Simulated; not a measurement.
# Eu2, PBE +U with spin-orbit coupling: a self-consistent calculation at fixed positions

Program: an electronic-structure code (development build), plane waves with its own PAW datasets. The cell matches entry 9010990 of the Crystallography Open Database, at 0.986 times its volume per atom.

## Input

Lengths are in Å, energies in eV and positions fractional. Keys for the starting density, mixing and convergence are left out.

```yaml
crystal:
  lattice:
    - [0.0, 4.58477121, 0.0]
    - [2.2923856, -2.2923856, 2.2923856]
    - [-4.58477121, 0.0, 4.58477121]
  atoms:
    - { symbol: Eu, position: [0.0, 0.0, 0.0], spin: 7, spin_axis: [-0.70711, 0.0, 0.70711] }
    - { symbol: Eu, position: [0.5, 0.0, 0.5], spin: 7, spin_axis: [-0.70711, 0.0, 0.70711] }
kpoints:
  mp_grid: { grid: [5, 6, 3], shift: [0.0, 0.5, 0.5] }
magnetization:
  noncollinear: true
  spin_orbit: true
scf:
  occupations: { method: fermi_dirac }
hamiltonian:
  pseudopotentials: { kind: paw_fr }
  xc: pbe
  hubbard:
    projectors: all-electron-ortho-atomic
    sites: [{ species: Eu, l: f, u_eff: 5.04 }]
basis:
  ecutwfc: 420
```

## Result

- Free energy: -17551.0276 eV per cell, -8775.5138 eV per atom (its zero depends on the PAW datasets)
- Energy extrapolated to zero smearing: -17550.9848 eV per cell
- Valence electrons: 34
- k-points at the start of the run: 30
- Spin: spinor wavefunctions
- Total spin moment of the cell: about (-10.4, 0.0, 10.4) μB

Electrons near each atom are the smooth valence density's integral over a sphere (radii in Å: Eu 1.40). The spheres may overlap, only waves up to 11 Å⁻¹ are summed, and the values aren't ionic charges. The spin moments are the program's own, under a smooth weight round each atom that overlaps its neighbours', so an atom can show some of a neighbour's spin and they needn't add up to the total.

| Atom | Electrons | Spin moment (x, y, z), μB |
|---|---|---|
| Eu 1 | 14.79 | -4.64, 0.00, 4.64 |
| Eu 2 | 14.79 | -4.64, 0.00, 4.64 |

Eigenvalues of the Hubbard occupation matrices (spin and orbital together):

- Eu 1 4f: 0.00 0.00 0.00 0.00 0.00 0.00 0.00 0.99 0.99 0.99 0.99 0.99 1.00 1.00
- Eu 2 4f: 0.00 0.00 0.00 0.00 0.00 0.00 0.00 0.99 0.99 0.99 0.99 0.99 1.00 1.00

Long-wave Fourier components of the smooth valence density, as its integral over the cell times exp(-iG·r), in electrons:

| h k l | d, Å | Re | Im |
|---|---|---|---|
| 0 0 2 | 3.242 | 20.8 | 0.00 |
| 1 0 -1 | 3.242 | 20.8 | 0.00 |
| 1 0 1 | 3.242 | 20.8 | 0.00 |
| 1 -1 1 | 3.242 | 20.8 | 0.00 |
| 1 -1 -1 | 3.242 | 20.8 | 0.00 |
| 0 1 0 | 3.242 | 20.8 | 0.00 |
| 2 -1 0 | 2.292 | 15.0 | 0.00 |
| 0 1 -2 | 2.292 | 15.0 | 0.00 |
| 0 1 2 | 2.292 | 15.0 | 0.00 |
| 2 -1 -2 | 1.872 | 10.9 | 0.00 |
| 2 -1 2 | 1.872 | 10.9 | 0.00 |
| 1 0 3 | 1.872 | 10.9 | 0.00 |
| 1 0 -3 | 1.872 | 10.9 | 0.00 |
| 1 -1 3 | 1.872 | 10.9 | 0.00 |

This state isn't known to be the ground state.
